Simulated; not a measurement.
# NdAs, r2SCAN: a self-consistent calculation at fixed positions

Program: an electronic-structure code (development build), plane waves with its own PAW datasets. The cell is a known structure type with other elements put in, at an estimated volume. It was generated, and needn't be a real material.

## Input

Lengths are in Å, energies in eV and positions fractional. Keys for the starting density, mixing and convergence are left out.

```yaml
crystal:
  lattice:
    - [0.0, 2.971635, 2.971635]
    - [2.971635, 0.0, 2.971635]
    - [2.971635, 2.971635, 0.0]
  atoms:
    - { symbol: Nd, position: [0.0, 0.0, 0.0] }
    - { symbol: As, position: [0.5, 0.5, 0.5] }
kpoints:
  mp_grid: { grid: [5, 5, 5], shift: [0.0, 0.0, 0.0] }
magnetization:
  spin_polarized: false
scf:
  occupations: { method: fermi_dirac }
  lower_state_search: standard
hamiltonian:
  pseudopotentials: { kind: paw }
  xc: r2scan
basis:
  ecutwfc: 500
```

## Result

- Free energy: -12210.4018 eV per cell, -6105.2009 eV per atom (its zero depends on the PAW datasets)
- Energy extrapolated to zero smearing: -12210.2226 eV per cell
- Valence electrons: 29
- k-points at the start of the run: 63 (the crystal's symmetry wasn't imposed)
- Spin: not polarised

Electrons near each atom are the smooth valence density's integral over a sphere (radii in Å: Nd 1.40, As 1.40). The spheres may overlap, only waves up to 11 Å⁻¹ are summed, and the values aren't ionic charges.

| Atom | Electrons |
|---|---|
| Nd 1 | 11.48 |
| As 2 | 14.29 |

Long-wave Fourier components of the smooth valence density, as its integral over the cell times exp(-iG·r), in electrons:

| h k l | d, Å | Re | Im |
|---|---|---|---|
| 0 1 0 | 3.431 | -3.44 | 0.00 |
| 1 0 0 | 3.431 | -3.45 | 0.00 |
| 1 1 1 | 3.431 | -3.45 | 0.00 |
| 0 0 1 | 3.431 | -3.45 | 0.00 |
| 0 1 1 | 2.972 | 16.5 | 0.00 |
| 1 0 1 | 2.972 | 16.5 | 0.00 |
| 1 1 0 | 2.972 | 16.5 | 0.00 |
| 1 1 2 | 2.101 | 11.0 | 0.00 |
| 1 2 1 | 2.101 | 11.0 | 0.00 |
| 1 -1 0 | 2.101 | 11.0 | 0.00 |
| 2 1 1 | 2.101 | 11.0 | 0.00 |
| 0 1 -1 | 2.101 | 11.0 | 0.00 |
| 1 0 -1 | 2.101 | 11.0 | 0.00 |
| 1 2 2 | 1.792 | -3.96 | 0.00 |

This state isn't known to be the ground state.
